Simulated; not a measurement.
# ZnMnF3, PBE0: a self-consistent calculation at fixed positions

Program: an electronic-structure code (development build), plane waves with its own PAW datasets. The cell is a known structure type with other elements put in, at an estimated volume. It was generated, and needn't be a real material.

## Input

Lengths are in Å, energies in eV and positions fractional. Keys for the starting density, mixing and convergence are left out.

```yaml
crystal:
  lattice:
    - [3.739377, 0.0, 0.0]
    - [0.0, 3.739377, 0.0]
    - [0.0, 0.0, 3.739377]
  atoms:
    - { symbol: Zn, position: [0.5, 0.5, 0.5] }
    - { symbol: Mn, position: [0.0, 0.0, 0.0], spin: 4.5 }
    - { symbol: F, position: [0.5, 0.5, 0.0] }
    - { symbol: F, position: [0.0, 0.5, 0.5] }
    - { symbol: F, position: [0.5, 0.0, 0.5] }
kpoints:
  mp_grid: { grid: [3, 3, 3], shift: [0, 0, 0] }
magnetization:
  spin_polarized: true
scf:
  occupations: { method: fermi_dirac }
hamiltonian:
  pseudopotentials: { kind: paw }
  xc: pbe0
basis:
  ecutwfc: 420
```

## Result

The hybrid ran on the mesh above. Its free energy and density were then corrected to a 5×5×5 mesh, by adding the change that a PBE run showed between the two meshes.

- Free energy: -9641.2320 eV per cell, -1928.2464 eV per atom (its zero depends on the PAW datasets)
- Valence electrons: 48
- k-points at the start of the run: 4
- Spin: collinear
- Total spin moment of the cell: about 5.9 μB

Electrons near each atom are the smooth valence density's integral over a sphere (radii in Å: Zn 1.40, Mn 1.40, F 0.96). The spheres may overlap, only waves up to 11 Å⁻¹ are summed, and the values aren't ionic charges. The spin moments are the program's own, from other spheres that don't overlap.

| Atom | Electrons | Spin moment, μB |
|---|---|---|
| Zn 1 | 13.07 | 0.00 |
| Mn 2 | 13.63 | 4.98 |
| F 3 | 6.84 | 0.09 |
| F 4 | 6.84 | 0.09 |
| F 5 | 6.84 | 0.09 |

Long-wave Fourier components of the smooth valence density, as its integral over the cell times exp(-iG·r), in electrons:

| h k l | d, Å | Re | Im |
|---|---|---|---|
| 0 0 1 | 3.739 | -3.86 | 0.00 |
| 0 1 0 | 3.739 | -3.86 | 0.00 |
| 1 0 0 | 3.739 | -3.86 | 0.00 |
| 0 1 1 | 2.644 | 12.3 | 0.00 |
| 0 1 -1 | 2.644 | 12.3 | 0.00 |
| 1 0 1 | 2.644 | 12.3 | 0.00 |
| 1 0 -1 | 2.644 | 12.3 | 0.00 |
| 1 1 0 | 2.644 | 12.3 | 0.00 |
| 1 -1 0 | 2.644 | 12.3 | 0.00 |
| 1 1 1 | 2.159 | 14.2 | 0.00 |
| 1 1 -1 | 2.159 | 14.2 | 0.00 |
| 1 -1 1 | 2.159 | 14.2 | 0.00 |
| 1 -1 -1 | 2.159 | 14.2 | 0.00 |
| 0 0 2 | 1.870 | 24.4 | 0.00 |

This state isn't known to be the ground state.
